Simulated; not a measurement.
# WF2, PBE with spin-orbit coupling: a self-consistent calculation at fixed positions

Program: an electronic-structure code (development build), plane waves with its own PAW datasets. The cell is a known structure type with other elements put in, at an estimated volume. It was generated, and needn't be a real material.

## Input

Lengths are in Å, energies in eV and positions fractional. Keys for the starting density, mixing and convergence are left out.

```yaml
crystal:
  lattice:
    - [0.0, 2.572436, 2.572436]
    - [2.572436, 0.0, 2.572436]
    - [2.572436, 2.572436, 0.0]
  atoms:
    - { symbol: W, position: [0.0, 0.0, 0.0], spin: 1, spin_axis: [0.70711, 0.70711, 0.0] }
    - { symbol: F, position: [0.25, 0.25, 0.25] }
    - { symbol: F, position: [0.75, 0.75, 0.75] }
kpoints:
  mp_grid: { grid: [6, 6, 6], shift: [0.0, 0.0, 0.0] }
magnetization:
  noncollinear: true
  spin_orbit: true
scf:
  occupations: { method: fermi_dirac }
hamiltonian:
  pseudopotentials: { kind: paw_fr }
  xc: pbe
basis:
  ecutwfc: 420
```

## Result

- Free energy: -12021.5949 eV per cell, -4007.1983 eV per atom (its zero depends on the PAW datasets)
- Energy extrapolated to zero smearing: -12021.5723 eV per cell
- Valence electrons: 28
- k-points at the start of the run: 46
- Spin: spinor wavefunctions, with every site's spin moment under 0.01 μB

Electrons near each atom are the smooth valence density's integral over a sphere (radii in Å: W 1.40, F 0.96). The spheres may overlap, only waves up to 11 Å⁻¹ are summed, and the values aren't ionic charges.

| Atom | Electrons |
|---|---|
| W 1 | 12.37 |
| F 2 | 6.76 |
| F 3 | 6.76 |

Long-wave Fourier components of the smooth valence density, as its integral over the cell times exp(-iG·r), in electrons:

| h k l | d, Å | Re | Im |
|---|---|---|---|
| 0 0 1 | 2.970 | 7.24 | 0.00 |
| 0 1 0 | 2.970 | 7.24 | 0.00 |
| 1 0 0 | 2.970 | 7.24 | 0.00 |
| 1 1 1 | 2.970 | 7.24 | 0.00 |
| 0 1 1 | 2.572 | -3.59 | 0.00 |
| 1 0 1 | 2.572 | -3.59 | 0.00 |
| 1 1 0 | 2.572 | -3.59 | 0.00 |
| 0 1 -1 | 1.819 | 10.3 | 0.00 |
| 1 0 -1 | 1.819 | 10.3 | 0.00 |
| 1 1 2 | 1.819 | 10.3 | 0.00 |
| 1 2 1 | 1.819 | 10.3 | 0.00 |
| 1 -1 0 | 1.819 | 10.3 | 0.00 |
| 2 1 1 | 1.819 | 10.3 | 0.00 |
| 0 1 2 | 1.551 | 2.13 | 0.00 |

This state isn't known to be the ground state.
